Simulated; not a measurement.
# FeBi2O2, a composed functional: a self-consistent calculation at fixed positions

Program: an electronic-structure code (development build), plane waves with its own PAW datasets. The cell is a known structure type with other elements put in, at an estimated volume. It was generated, and needn't be a real material.

## Input

Lengths are in Å, energies in eV and positions fractional. Keys for the starting density, mixing and convergence are left out.

```yaml
crystal:
  lattice:
    - [0.0, 3.71148509, 0.0]
    - [3.71148509, 0.0, 0.0]
    - [1.85574254, 1.85574254, -5.82477044]
  atoms:
    - { symbol: Fe, position: [0.0, 0.0, 0.0], spin: 4.0 }
    - { symbol: Bi, position: [0.353, 0.353, 0.294] }
    - { symbol: Bi, position: [0.647, 0.647, 0.706] }
    - { symbol: O, position: [0.5, 0.0, 0.0] }
    - { symbol: O, position: [0.0, 0.5, 0.0] }
kpoints:
  mp_grid: { grid: [3, 3, 2], shift: [0, 0, 0] }
magnetization:
  spin_polarized: true
scf:
  occupations: { method: fermi_dirac }
hamiltonian:
  pseudopotentials: { kind: paw }
  xc: { preset: r2scan0, exx: 0.159 }
basis:
  ecutwfc: 500
```

## Result

The hybrid ran on the mesh above. Its free energy and density were then corrected to a 5×5×3 mesh, by adding the change that an r2SCAN run showed between the two meshes.

- Free energy: -30436.2347 eV per cell, -6087.2469 eV per atom (its zero depends on the PAW datasets)
- Valence electrons: 58
- k-points at the start of the run: 8
- Spin: collinear
- Total spin moment of the cell: about 3.1 μB

Electrons near each atom are the smooth valence density's integral over a sphere (radii in Å: Fe 1.40, Bi 1.40, O 0.95). The spheres may overlap, only waves up to 11 Å⁻¹ are summed, and the values aren't ionic charges. The spin moments are the program's own, from other spheres that don't overlap.

| Atom | Electrons | Spin moment, μB |
|---|---|---|
| Fe 1 | 16.74 | 2.87 |
| Bi 2 | 12.70 | 0.01 |
| Bi 3 | 12.70 | 0.01 |
| O 4 | 5.84 | 0.06 |
| O 5 | 5.84 | 0.06 |

Long-wave Fourier components of the smooth valence density, as its integral over the cell times exp(-iG·r), in electrons:

| h k l | d, Å | Re | Im |
|---|---|---|---|
| 0 0 1 | 5.825 | 18.7 | 0.00 |
| 0 1 0 | 3.536 | 1.26 | 0.00 |
| 0 1 1 | 3.536 | 1.26 | 0.00 |
| 1 0 0 | 3.536 | 1.26 | 0.00 |
| 1 0 1 | 3.536 | 1.26 | 0.00 |
| 0 0 2 | 2.912 | 7.04 | 0.00 |
| 0 1 2 | 2.683 | 23.5 | 0.00 |
| 0 1 -1 | 2.683 | 23.5 | 0.00 |
| 1 0 2 | 2.683 | 23.5 | 0.00 |
| 1 0 -1 | 2.683 | 23.5 | 0.00 |
| 1 1 1 | 2.624 | 15.7 | 0.00 |
| 1 -1 0 | 2.624 | 15.6 | 0.00 |
| 1 1 0 | 2.393 | -0.83 | 0.00 |
| 1 1 2 | 2.393 | -0.83 | 0.00 |

This state isn't known to be the ground state. A hybrid can settle in a wrong state on a partly filled d or f shell, so these values are doubtful.
